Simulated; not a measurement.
# EuCo2Al9, PBE: a self-consistent calculation at fixed positions

Program: an electronic-structure code (development build), plane waves with its own PAW datasets. The cell is disordered. It was generated, and needn't be a real material.

## Input

Lengths are in Å, energies in eV and positions fractional. Keys for the starting density, mixing and convergence are left out.

```yaml
crystal:
  lattice:
    - [6.468602, -0.769953, -0.595005]
    - [-0.037632, 5.273121, 2.087476]
    - [1.047133, 0.137314, 6.487583]
  atoms:
    - { symbol: Eu, position: [0.962628, 0.367331, 0.294711] }
    - { symbol: Co, position: [0.416899, 0.548428, 0.490674] }
    - { symbol: Co, position: [0.698487, 0.944701, 0.184358] }
    - { symbol: Al, position: [0.554722, 0.000692, 0.547481] }
    - { symbol: Al, position: [0.323786, 0.356834, 0.981513] }
    - { symbol: Al, position: [0.630756, 0.246714, 0.796596] }
    - { symbol: Al, position: [0.346169, 0.795631, 0.072947] }
    - { symbol: Al, position: [0.059306, 0.797296, 0.827776] }
    - { symbol: Al, position: [0.821216, 0.709418, 0.562445] }
    - { symbol: Al, position: [0.024921, 0.259598, 0.776082] }
    - { symbol: Al, position: [0.203535, 0.918865, 0.413536] }
    - { symbol: Al, position: [0.670643, 0.637193, 0.975872] }
kpoints:
  mp_grid: { grid: [3, 4, 3], shift: [0.5, 0.5, 0.5] }
magnetization:
  spin_polarized: false
scf:
  occupations: { method: fermi_dirac }
  lower_state_search: "off"
hamiltonian:
  pseudopotentials: { kind: paw }
  xc: pbe
basis:
  ecutwfc: 420
```

## Result

- Free energy: -23847.7951 eV per cell, -1987.3163 eV per atom (its zero depends on the PAW datasets)
- Energy extrapolated to zero smearing: -23847.2650 eV per cell
- Valence electrons: 78
- k-points at the start of the run: 18
- Spin: not polarised

Electrons near each atom are the smooth valence density's integral over a sphere (radii in Å: Eu 1.40, Co 1.39, Al 1.40). The spheres may overlap, only waves up to 11 Å⁻¹ are summed, and the values aren't ionic charges.

| Atom | Electrons |
|---|---|
| Eu 1 | 14.82 |
| Co 2 | 16.32 |
| Co 3 | 16.46 |
| Al 4 | 2.13 |
| Al 5 | 2.14 |
| Al 6 | 2.29 |
| Al 7 | 2.23 |
| Al 8 | 2.24 |
| Al 9 | 2.33 |
| Al 10 | 2.07 |
| Al 11 | 2.15 |
| Al 12 | 2.22 |

Long-wave Fourier components of the smooth valence density, as its integral over the cell times exp(-iG·r), in electrons:

| h k l | d, Å | Re | Im |
|---|---|---|---|
| 1 0 0 | 6.410 | -5.52 | 9.79 |
| 0 0 1 | 6.021 | -11.2 | -23.4 |
| 0 1 0 | 5.147 | -7.76 | 2.10 |
| 0 1 1 | 5.017 | 16.4 | -4.64 |
| 1 0 1 | 4.715 | 19.3 | 5.12 |
| 1 -1 0 | 4.445 | -0.26 | 30.3 |
| 1 0 -1 | 4.122 | -6.40 | 15.6 |
| 1 -1 -1 | 4.098 | -26.0 | -14.4 |
| 1 1 1 | 3.818 | -14.9 | 16.1 |
| 1 1 0 | 3.688 | -0.75 | 3.52 |
| 0 1 -1 | 3.316 | 19.8 | 3.80 |
| 1 -1 1 | 3.213 | 12.8 | 2.01 |
| 0 1 2 | 3.213 | -7.48 | -4.95 |
| 2 0 0 | 3.205 | 4.81 | 7.00 |

This state isn't known to be the ground state.
